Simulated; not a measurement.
# TbAlPtGe2, PBE: a self-consistent calculation at fixed positions

Program: an electronic-structure code (development build), plane waves with its own PAW datasets. The cell is a crystal's, with a point defect. It was generated, and needn't be a real material.

## Input

Lengths are in Å, energies in eV and positions fractional. Keys for the starting density, mixing and convergence are left out.

```yaml
crystal:
  lattice:
    - [4.237793, -0.010993, 0.020339]
    - [-2.128417, 3.903926, 0.02598]
    - [0.031968, 0.065607, 6.900067]
  atoms:
    - { symbol: Tb, position: [0.960752, 0.988519, 0.035089] }
    - { symbol: Al, position: [0.330134, 0.665441, 0.654719] }
    - { symbol: Pt, position: [0.678659, 0.345264, 0.328433] }
    - { symbol: Ge, position: [0.322438, 0.674916, 0.269929] }
    - { symbol: Ge, position: [0.65745, 0.33334, 0.757581] }
kpoints:
  mp_grid: { grid: [5, 5, 3], shift: [0.0, 0.0, 0.0] }
magnetization:
  spin_polarized: false
scf:
  occupations: { method: fermi_dirac }
  lower_state_search: "off"
hamiltonian:
  pseudopotentials: { kind: paw }
  xc: pbe
basis:
  ecutwfc: 420
```

## Result

- Free energy: -31591.4559 eV per cell, -6318.2912 eV per atom (its zero depends on the PAW datasets)
- Energy extrapolated to zero smearing: -31591.0175 eV per cell
- Valence electrons: 68
- k-points at the start of the run: 38
- Spin: not polarised

Electrons near each atom are the smooth valence density's integral over a sphere (radii in Å: Tb 1.40, Al 1.40, Pt 1.40, Ge 1.40). The spheres may overlap, only waves up to 11 Å⁻¹ are summed, and the values aren't ionic charges.

| Atom | Electrons |
|---|---|
| Tb 1 | 16.85 |
| Al 2 | 1.96 |
| Pt 3 | 16.94 |
| Ge 4 | 13.17 |
| Ge 5 | 12.96 |

Long-wave Fourier components of the smooth valence density, as its integral over the cell times exp(-iG·r), in electrons:

| h k l | d, Å | Re | Im |
|---|---|---|---|
| 0 0 1 | 6.899 | 6.58 | -16.2 |
| 0 1 0 | 3.898 | -4.79 | -8.76 |
| 1 -1 0 | 3.731 | -5.05 | -9.02 |
| 1 0 0 | 3.715 | -3.69 | 13.4 |
| 0 0 2 | 3.450 | -15.9 | 7.46 |
| 0 1 1 | 3.421 | 25.1 | 6.04 |
| 0 1 -1 | 3.367 | 6.97 | 1.27 |
| 1 0 1 | 3.295 | 7.54 | 0.28 |
| 1 -1 -1 | 3.283 | 7.19 | 1.41 |
| 1 -1 1 | 3.281 | 23.5 | 8.82 |
| 1 0 -1 | 3.248 | 21.4 | -0.56 |
| 0 1 2 | 2.608 | 26.4 | -5.24 |
| 0 1 -2 | 2.559 | 14.8 | 14.7 |
| 1 0 2 | 2.550 | 15.0 | -10.7 |

This state isn't known to be the ground state.
